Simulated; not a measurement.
# TeBi2I6, a composed functional: a self-consistent calculation at fixed positions

Program: an electronic-structure code (development build), plane waves with its own PAW datasets. The cell is a known structure type with other elements put in, then strained and with its atoms displaced. It was generated, and needn't be a real material.

## Input

Lengths are in Å, energies in eV and positions fractional. Keys for the starting density, mixing and convergence are left out.

```yaml
crystal:
  lattice:
    - [0.03064, 5.549705, 5.480038]
    - [5.789372, -0.085084, 5.595762]
    - [5.788314, 5.664371, -0.084026]
  atoms:
    - { symbol: Te, position: [0.045036, 0.963928, 0.991493] }
    - { symbol: Bi, position: [0.223063, 0.280175, 0.289161] }
    - { symbol: Bi, position: [0.760981, 0.769467, 0.72013] }
    - { symbol: I, position: [0.777737, 0.272538, 0.221507] }
    - { symbol: I, position: [0.263244, 0.669392, 0.282073] }
    - { symbol: I, position: [0.291801, 0.72707, 0.73402] }
    - { symbol: I, position: [0.768974, 0.230959, 0.768254] }
    - { symbol: I, position: [0.183158, 0.277941, 0.76971] }
    - { symbol: I, position: [0.771029, 0.743687, 0.231706] }
kpoints:
  mp_grid: { grid: [3, 3, 3], shift: [0.0, 0.5, 0.0] }
magnetization:
  spin_polarized: false
scf:
  occupations: { method: cold, width: 0.0174 }
  lower_state_search: "off"
hamiltonian:
  pseudopotentials: { kind: paw }
  xc:
    exchange: { pbe: { weight: 1.0, kappa: 1.046, mu: 0.1301 } }
    correlation: pbesol
basis:
  ecutwfc: 420
```

## Result

- Free energy: -76061.7339 eV per cell, -8451.3038 eV per atom (its zero depends on the PAW datasets)
- Energy extrapolated to zero smearing: -76061.7339 eV per cell
- Valence electrons: 148
- k-points at the start of the run: 14
- Spin: not polarised

Electrons near each atom are the smooth valence density's integral over a sphere (radii in Å: Te 1.40, Bi 1.40, I 1.40). The spheres may overlap, only waves up to 11 Å⁻¹ are summed, and the values aren't ionic charges.

| Atom | Electrons |
|---|---|
| Te 1 | 14.04 |
| Bi 2 | 12.54 |
| Bi 3 | 12.54 |
| I 4 | 14.99 |
| I 5 | 15.02 |
| I 6 | 15.01 |
| I 7 | 15.03 |
| I 8 | 15.12 |
| I 9 | 15.06 |

Long-wave Fourier components of the smooth valence density, as its integral over the cell times exp(-iG·r), in electrons:

| h k l | d, Å | Re | Im |
|---|---|---|---|
| 0 1 0 | 6.622 | -0.28 | 1.64 |
| 0 0 1 | 6.620 | 11.9 | 1.26 |
| 1 1 1 | 6.486 | 21.8 | 0.02 |
| 1 0 0 | 6.440 | 23.5 | -2.16 |
| 0 1 1 | 5.773 | 17.5 | 6.38 |
| 1 0 1 | 5.647 | 17.8 | 5.54 |
| 1 1 0 | 5.577 | 16.3 | -0.57 |
| 1 1 2 | 4.048 | 5.34 | 0.15 |
| 0 1 -1 | 4.041 | 8.60 | -13.4 |
| 1 -1 0 | 4.026 | 5.60 | 18.5 |
| 1 2 1 | 4.023 | 2.66 | 6.90 |
| 1 0 -1 | 4.000 | 8.20 | 4.45 |
| 2 1 1 | 3.899 | 7.06 | -15.7 |
| 0 2 1 | 3.475 | 5.22 | 1.69 |

This state isn't known to be the ground state.
